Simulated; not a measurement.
# Pr6Fe2O2, PBE +U: a self-consistent calculation at fixed positions

Program: an electronic-structure code (development build), plane waves with its own PAW datasets. The cell is a known structure type with other elements put in, at an estimated volume. It was generated, and needn't be a real material.

## Input

Lengths are in Å, energies in eV and positions fractional. Keys for the starting density, mixing and convergence are left out.

```yaml
crystal:
  lattice:
    - [4.77458546, 4.77458546, 0.0]
    - [4.77458546, -4.77458546, 0.0]
    - [0.0, 0.0, 4.77458546]
  atoms:
    - { symbol: Pr, position: [0.25, 0.25, 0.0], spin: 2.0 }
    - { symbol: Pr, position: [0.75, 0.75, 0.0], spin: 2.0 }
    - { symbol: Pr, position: [0.25, 0.75, 0.0], spin: 2.0 }
    - { symbol: Pr, position: [0.75, 0.25, 0.0], spin: 2.0 }
    - { symbol: Pr, position: [0.0, 0.0, 0.5], spin: 2.0 }
    - { symbol: Pr, position: [0.5, 0.5, 0.5], spin: 2.0 }
    - { symbol: Fe, position: [0.0, 0.5, 0.5], spin: 4.0 }
    - { symbol: Fe, position: [0.5, 0.0, 0.5], spin: 4.0 }
    - { symbol: O, position: [0.0, 0.0, 0.0] }
    - { symbol: O, position: [0.5, 0.5, 0.0] }
kpoints:
  mp_grid: { grid: [3, 3, 4], shift: [0.5, 0.5, 0.5] }
magnetization:
  spin_polarized: true
scf:
  occupations: { method: fermi_dirac }
hamiltonian:
  pseudopotentials: { kind: paw }
  xc: pbe
  hubbard:
    projectors: all-electron-ortho-atomic
    sites:
      - { species: Fe, l: d, u: 2.62, j: 0.91 }
      - { species: Pr, l: f, u: 4.11, j: 0.93 }
    double_counting: amf
basis:
  ecutwfc: 420
```

## Result

- Free energy: -51724.9001 eV per cell, -5172.4900 eV per atom (its zero depends on the PAW datasets)
- Energy extrapolated to zero smearing: -51724.6869 eV per cell
- Valence electrons: 122
- k-points at the start of the run: 18 (the crystal's symmetry wasn't imposed)
- Spin: collinear
- Total spin moment of the cell: about 2.1 μB

Electrons near each atom are the smooth valence density's integral over a sphere (radii in Å: Pr 1.40, Fe 1.40, O 0.95). The spheres may overlap, only waves up to 11 Å⁻¹ are summed, and the values aren't ionic charges. The spin moments are the program's own, from other spheres that don't overlap.

| Atom | Electrons | Spin moment, μB |
|---|---|---|
| Pr 1 | 10.63 | 0.07 |
| Pr 2 | 10.63 | 0.07 |
| Pr 3 | 10.63 | 0.07 |
| Pr 4 | 10.63 | 0.07 |
| Pr 5 | 10.63 | 0.07 |
| Pr 6 | 10.63 | 0.07 |
| Fe 7 | 15.15 | 0.78 |
| Fe 8 | 15.15 | 0.78 |
| O 9 | 5.77 | 0.00 |
| O 10 | 5.77 | 0.00 |

Long-wave Fourier components of the smooth valence density, as its integral over the cell times exp(-iG·r), in electrons:

| h k l | d, Å | Re | Im |
|---|---|---|---|
| 0 0 1 | 4.775 | 0.93 | 0.00 |
| 1 1 0 | 4.775 | 0.94 | 0.00 |
| 1 -1 0 | 4.775 | 0.94 | 0.00 |
| 0 2 0 | 3.376 | 20.6 | 0.00 |
| 1 1 1 | 3.376 | 20.6 | 0.00 |
| 1 1 -1 | 3.376 | 20.6 | 0.00 |
| 1 -1 1 | 3.376 | 20.6 | 0.00 |
| 1 -1 -1 | 3.376 | 20.6 | 0.00 |
| 2 0 0 | 3.376 | 20.6 | 0.00 |
| 0 2 1 | 2.757 | -42.8 | 0.00 |
| 0 2 -1 | 2.757 | -42.8 | 0.00 |
| 2 0 1 | 2.757 | -42.8 | 0.00 |
| 2 0 -1 | 2.757 | -42.8 | 0.00 |
| 1 2 -1 | 2.552 | -0.03 | 0.00 |

A later search on this cell and these settings reached a lower state, so the state above isn't the ground state. An open f shell has many self-consistent states, and a run often ends in a higher one.
